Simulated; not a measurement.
# SnLi2S4, a composed functional: a self-consistent calculation at fixed positions

Program: an electronic-structure code (development build), plane waves with its own PAW datasets. The cell is a crystal's, with a point defect. It was generated, and needn't be a real material.

## Input

Lengths are in Å, energies in eV and positions fractional. Keys for the starting density, mixing and convergence are left out.

```yaml
crystal:
  lattice:
    - [-3.310166, 3.321743, 4.005348]
    - [3.301278, -3.340508, 4.013655]
    - [3.368691, 3.399033, -4.021129]
  atoms:
    - { symbol: Sn, position: [0.962025, 0.004993, 0.98402] }
    - { symbol: Li, position: [0.24659, 0.730998, 0.461428] }
    - { symbol: Li, position: [0.743131, 0.240154, 0.50587] }
    - { symbol: S, position: [0.005344, 0.991726, 0.438185] }
    - { symbol: S, position: [0.976902, 0.324716, 0.008552] }
    - { symbol: S, position: [0.59551, 0.628587, 0.601483] }
    - { symbol: S, position: [0.395536, 0.007012, 0.991281] }
kpoints:
  mp_grid: { grid: [2, 2, 3], shift: [0, 0, 0] }
magnetization:
  spin_polarized: false
scf:
  occupations: { method: fermi_dirac }
hamiltonian:
  pseudopotentials: { kind: paw }
  xc:
    exchange: hjs_pbesol
    correlation: pbesol
    exx: { coeff: 0.233, omega: 0.219 }
total_charge: -1
basis:
  ecutwfc: 420
```

## Result

The hybrid ran on the mesh above. Its free energy and density were then corrected to a 4×4×4 mesh, by adding the change that a PBEsol run showed between the two meshes.

- Free energy: -9936.9050 eV per cell, -1419.5579 eV per atom (its zero depends on the PAW datasets)
- Valence electrons: 45
- k-points at the start of the run: 8
- Spin: not polarised

Electrons near each atom are the smooth valence density's integral over a sphere (radii in Å: Sn 1.40, Li 1.40, S 1.32). The spheres may overlap, only waves up to 11 Å⁻¹ are summed, and the values aren't ionic charges.

| Atom | Electrons |
|---|---|
| Sn 1 | 12.88 |
| Li 2 | 2.97 |
| Li 3 | 2.67 |
| S 4 | 5.18 |
| S 5 | 5.97 |
| S 6 | 5.39 |
| S 7 | 5.16 |

Long-wave Fourier components of the smooth valence density, as its integral over the cell times exp(-iG·r), in electrons:

| h k l | d, Å | Re | Im |
|---|---|---|---|
| 0 1 -1 | 5.162 | 13.4 | -5.48 |
| 1 0 0 | 5.139 | 12.4 | 2.96 |
| 1 0 -1 | 5.133 | 12.7 | 1.90 |
| 0 1 0 | 5.122 | 14.8 | -1.07 |
| 0 0 1 | 4.776 | 7.50 | 1.57 |
| 1 -1 0 | 4.693 | 8.75 | 4.44 |
| 1 1 -1 | 4.010 | -5.05 | -0.76 |
| 1 -1 1 | 3.360 | 2.10 | 4.31 |
| 1 -1 -1 | 3.335 | 3.16 | 0.56 |
| 1 1 -2 | 3.078 | 13.7 | -6.75 |
| 1 1 0 | 3.063 | 11.9 | -4.86 |
| 0 2 -1 | 3.051 | 8.56 | 3.83 |
| 2 0 -1 | 3.046 | 10.1 | 9.12 |
| 0 1 -2 | 2.833 | 9.56 | -7.23 |

This state isn't known to be the ground state.
